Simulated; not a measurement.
# PtH2MgN2Be2, a composed functional: a self-consistent calculation at fixed positions

Program: an electronic-structure code (development build), plane waves with its own PAW datasets. The cell is a stack of two films. It was generated, and needn't be a real material.

## Input

Lengths are in Å, energies in eV and positions fractional. Keys for the starting density, mixing and convergence are left out.

```yaml
crystal:
  lattice:
    - [2.572057, -0.009355, -0.012338]
    - [0.015485, -4.430693, -0.025944]
    - [-0.028477, 0.03618, 6.132571]
  atoms:
    - { symbol: Pt, position: [0.539547, 0.955216, 0.212241] }
    - { symbol: H, position: [0.092888, 0.442689, 0.356015] }
    - { symbol: H, position: [0.064164, 0.464508, 0.068076] }
    - { symbol: Mg, position: [0.879207, 0.652004, 0.684479] }
    - { symbol: "N", position: [0.389517, 0.907269, 0.862625] }
    - { symbol: "N", position: [0.390358, 0.399665, 0.508484] }
    - { symbol: Be, position: [0.348967, 0.246959, 0.846305] }
    - { symbol: Be, position: [0.404819, 0.009576, 0.508663] }
kpoints:
  mp_grid: { grid: [7, 4, 3], shift: [0.0, 0.0, 0.5] }
magnetization:
  spin_polarized: false
scf:
  occupations: { method: fermi_dirac, width: 0.0367 }
  lower_state_search: "off"
hamiltonian:
  pseudopotentials: { kind: paw }
  xc: { exchange: rpw86, correlation: lyp }
basis:
  ecutwfc: 420
```

## Result

- Free energy: -15515.6070 eV per cell, -1939.4509 eV per atom (its zero depends on the PAW datasets)
- Energy extrapolated to zero smearing: -15515.6000 eV per cell
- Valence electrons: 44
- k-points at the start of the run: 43
- Spin: not polarised

Electrons near each atom are the smooth valence density's integral over a sphere (radii in Å: Pt 1.40, H 0.66, Mg 1.40, N 1.02, Be 1.31). The spheres may overlap, only waves up to 11 Å⁻¹ are summed, and the values aren't ionic charges.

| Atom | Electrons |
|---|---|
| Pt 1 | 17.20 |
| H 2 | 0.68 |
| H 3 | 0.59 |
| Mg 4 | 10.17 |
| N 5 | 5.00 |
| N 6 | 5.01 |
| Be 7 | 2.88 |
| Be 8 | 3.43 |

Long-wave Fourier components of the smooth valence density, as its integral over the cell times exp(-iG·r), in electrons:

| h k l | d, Å | Re | Im |
|---|---|---|---|
| 0 0 1 | 6.132 | -1.83 | -3.20 |
| 0 1 0 | 4.430 | 8.51 | 8.93 |
| 0 1 -1 | 3.611 | 12.2 | 14.2 |
| 0 1 1 | 3.571 | 5.14 | -11.0 |
| 0 0 2 | 3.066 | -11.0 | -6.48 |
| 1 0 0 | 2.572 | -8.44 | 1.93 |
| 0 1 -2 | 2.535 | -11.6 | -9.73 |
| 0 1 2 | 2.507 | -4.44 | -6.13 |
| 1 0 -1 | 2.380 | -1.89 | -10.6 |
| 1 0 1 | 2.364 | -3.08 | 9.03 |
| 1 1 0 | 2.231 | -15.2 | 1.09 |
| 1 -1 0 | 2.217 | -6.34 | -1.90 |
| 0 2 0 | 2.215 | 6.90 | 3.23 |
| 1 1 -1 | 2.106 | -0.76 | -5.36 |

This state isn't known to be the ground state.
